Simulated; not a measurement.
# Ga2MnCo, PBE: a self-consistent calculation at fixed positions

Program: an electronic-structure code (development build), plane waves with its own PAW datasets. The cell is strained, with displaced atoms. It was generated, and needn't be a real material.

## Input

Lengths are in Å, energies in eV and positions fractional. Keys for the starting density, mixing and convergence are left out.

```yaml
crystal:
  lattice:
    - [-0.051858, 3.139786, 2.981368]
    - [2.775695, 0.035459, 2.894051]
    - [2.671195, 2.947968, 0.13996]
  atoms:
    - { symbol: Ga, position: [0.223842, 0.227971, 0.346221] }
    - { symbol: Ga, position: [0.747185, 0.740993, 0.724133] }
    - { symbol: Mn, position: [0.513225, 0.524383, 0.505382] }
    - { symbol: Co, position: [0.971617, 0.060417, 0.980544] }
kpoints:
  mp_grid: { grid: [5, 5, 6], shift: [0.5, 0.5, 0.0] }
magnetization:
  spin_polarized: false
scf:
  occupations: { method: methfessel_paxton, width: 0.0341 }
  lower_state_search: "off"
hamiltonian:
  pseudopotentials: { kind: paw }
  xc: pbe
basis:
  ecutwfc: 420
```

## Result

- Free energy: -16589.5039 eV per cell, -4147.3760 eV per atom (its zero depends on the PAW datasets)
- Energy extrapolated to zero smearing: -16589.5039 eV per cell
- Valence electrons: 58
- k-points at the start of the run: 76
- Spin: not polarised

Electrons near each atom are the smooth valence density's integral over a sphere (radii in Å: Ga 1.40, Mn 1.40, Co 1.39). The spheres may overlap, only waves up to 11 Å⁻¹ are summed, and the values aren't ionic charges.

| Atom | Electrons |
|---|---|
| Ga 1 | 12.92 |
| Ga 2 | 12.69 |
| Mn 3 | 14.96 |
| Co 4 | 17.28 |

Long-wave Fourier components of the smooth valence density, as its integral over the cell times exp(-iG·r), in electrons:

| h k l | d, Å | Re | Im |
|---|---|---|---|
| 1 0 0 | 3.436 | 3.43 | 3.49 |
| 1 1 1 | 3.359 | 7.71 | 1.80 |
| 0 1 0 | 3.316 | 2.16 | -3.17 |
| 0 0 1 | 3.155 | -4.74 | 3.53 |
| 1 0 1 | 3.016 | 5.34 | 4.84 |
| 1 1 0 | 2.861 | 4.68 | -8.24 |
| 0 1 1 | 2.746 | 5.19 | -2.91 |
| 2 1 1 | 2.161 | 32.1 | -0.94 |
| 1 -1 0 | 2.089 | 30.5 | 5.71 |
| 1 2 1 | 2.003 | 28.8 | -6.42 |
| 0 1 -1 | 1.999 | 27.7 | -1.55 |
| 1 1 2 | 1.977 | 26.9 | -4.51 |
| 1 0 -1 | 1.960 | 28.3 | 3.89 |
| 2 0 1 | 1.860 | 4.26 | 5.40 |

This state isn't known to be the ground state.
